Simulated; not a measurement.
# Ag2Ga2, a composed functional: a self-consistent calculation at fixed positions

Program: an electronic-structure code (development build), plane waves with its own PAW datasets. The cell is disordered. It was generated, and needn't be a real material.

## Input

Lengths are in Å, energies in eV and positions fractional. Keys for the starting density, mixing and convergence are left out.

```yaml
crystal:
  lattice:
    - [3.670793, -0.501293, 0.211328]
    - [-0.235924, 4.537956, -1.038219]
    - [-0.417839, -0.249146, 4.462466]
  atoms:
    - { symbol: Ag, position: [0.886439, 0.373089, 0.277975] }
    - { symbol: Ag, position: [0.265602, 0.104086, 0.816047] }
    - { symbol: Ga, position: [0.546764, 0.815316, 0.239385] }
    - { symbol: Ga, position: [0.472442, 0.601696, 0.678973] }
kpoints:
  mp_grid: { grid: [5, 4, 4], shift: [0.0, 0.0, 0.5] }
magnetization:
  spin_polarized: false
scf:
  occupations: { method: fermi_dirac }
  lower_state_search: "off"
hamiltonian:
  pseudopotentials: { kind: paw }
  xc: { exchange: { pbe: 0.47, slater: 0.53 }, correlation: vwn5 }
basis:
  ecutwfc: 420
```

## Result

- Free energy: -22609.3185 eV per cell, -5652.3296 eV per atom (its zero depends on the PAW datasets)
- Energy extrapolated to zero smearing: -22609.2957 eV per cell
- Valence electrons: 64
- k-points at the start of the run: 40
- Spin: not polarised

Electrons near each atom are the smooth valence density's integral over a sphere (radii in Å: Ag 1.40, Ga 1.40). The spheres may overlap, only waves up to 11 Å⁻¹ are summed, and the values aren't ionic charges.

| Atom | Electrons |
|---|---|
| Ag 1 | 18.23 |
| Ag 2 | 18.14 |
| Ga 3 | 12.14 |
| Ga 4 | 12.31 |

Long-wave Fourier components of the smooth valence density, as its integral over the cell times exp(-iG·r), in electrons:

| h k l | d, Å | Re | Im |
|---|---|---|---|
| 0 1 0 | 4.387 | -2.86 | -4.30 |
| 0 0 1 | 4.306 | -0.38 | -2.06 |
| 1 0 0 | 3.627 | -10.0 | -3.67 |
| 0 1 -1 | 3.626 | 8.34 | -12.5 |
| 1 -1 0 | 3.137 | -0.80 | 6.00 |
| 1 0 -1 | 2.898 | -22.0 | 4.16 |
| 0 1 1 | 2.714 | 9.88 | 3.79 |
| 1 -1 1 | 2.705 | 14.8 | 17.0 |
| 1 0 1 | 2.664 | 22.7 | -14.1 |
| 1 1 0 | 2.546 | -6.15 | -29.0 |
| 1 1 -1 | 2.443 | -0.08 | -5.74 |
| 1 -1 -1 | 2.394 | -9.94 | -26.6 |
| 0 2 -1 | 2.224 | -29.9 | -11.4 |
| 0 2 0 | 2.194 | -0.70 | -1.38 |

This state isn't known to be the ground state.
